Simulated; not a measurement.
# Pt4Ag2Sr3Se, a composed functional: a self-consistent calculation at fixed positions

Program: an electronic-structure code (development build), plane waves with its own PAW datasets. The cell is a crystal's, with a point defect. It was generated, and needn't be a real material.

## Input

Lengths are in Å, energies in eV and positions fractional. Keys for the starting density, mixing and convergence are left out.

```yaml
crystal:
  lattice:
    - [2.280909, 3.243252, 4.552837]
    - [4.463497, -6.088428, -0.208363]
    - [2.29944, 2.934947, -4.362867]
  atoms:
    - { symbol: Pt, position: [0.12395, 0.385593, 0.115918] }
    - { symbol: Pt, position: [0.615012, 0.8877, 0.621948] }
    - { symbol: Pt, position: [0.387376, 0.12001, 0.377301] }
    - { symbol: Pt, position: [0.891648, 0.610798, 0.888179] }
    - { symbol: Ag, position: [0.994949, 0.995445, 0.998345] }
    - { symbol: Ag, position: [0.498014, 0.500506, 0.500702] }
    - { symbol: Sr, position: [0.951614, 0.242789, 0.551991] }
    - { symbol: Se, position: [0.459906, 0.742319, 0.056125] }
    - { symbol: Sr, position: [0.548444, 0.243993, 0.957276] }
    - { symbol: Sr, position: [0.061765, 0.754572, 0.450884] }
kpoints:
  mp_grid: { grid: [3, 3, 3], shift: [0.5, 0.0, 0.0] }
magnetization:
  spin_polarized: false
scf:
  occupations: { method: fermi_dirac }
  lower_state_search: "off"
hamiltonian:
  pseudopotentials: { kind: paw }
  xc: { exchange: { b88: 0.55, pbe: 0.45 }, correlation: pbe }
basis:
  ecutwfc: 420
```

## Result

- Free energy: -81516.2684 eV per cell, -8151.6268 eV per atom (its zero depends on the PAW datasets)
- Energy extrapolated to zero smearing: -81516.2116 eV per cell
- Valence electrons: 156
- k-points at the start of the run: 14
- Spin: not polarised

Electrons near each atom are the smooth valence density's integral over a sphere (radii in Å: Pt 1.40, Ag 1.40, Sr 1.40, Se 1.40). The spheres may overlap, only waves up to 11 Å⁻¹ are summed, and the values aren't ionic charges.

| Atom | Electrons |
|---|---|
| Pt 1 | 16.87 |
| Pt 2 | 16.83 |
| Pt 3 | 16.89 |
| Pt 4 | 16.84 |
| Ag 5 | 18.06 |
| Ag 6 | 18.04 |
| Sr 7 | 8.08 |
| Se 8 | 14.63 |
| Sr 9 | 8.07 |
| Sr 10 | 8.04 |

Long-wave Fourier components of the smooth valence density, as its integral over the cell times exp(-iG·r), in electrons:

| h k l | d, Å | Re | Im |
|---|---|---|---|
| 0 1 0 | 7.206 | -0.27 | 6.05 |
| 1 0 0 | 5.767 | -6.99 | -2.45 |
| 0 0 1 | 5.567 | 7.30 | -2.81 |
| 1 -1 0 | 5.210 | 15.3 | 7.40 |
| 0 1 -1 | 4.893 | 13.9 | 5.89 |
| 1 0 -1 | 4.450 | 61.3 | -4.28 |
| 0 1 1 | 4.039 | -15.1 | 7.34 |
| 1 1 0 | 4.023 | -14.2 | -3.43 |
| 1 -1 -1 | 3.862 | -2.33 | 6.38 |
| 1 -1 1 | 3.748 | -0.04 | 4.96 |
| 1 1 -1 | 3.715 | 1.52 | -4.38 |
| 1 0 1 | 3.672 | 4.82 | 2.53 |
| 0 2 0 | 3.603 | 6.26 | -1.11 |
| 1 -2 0 | 3.489 | 6.84 | 1.45 |

This state isn't known to be the ground state.
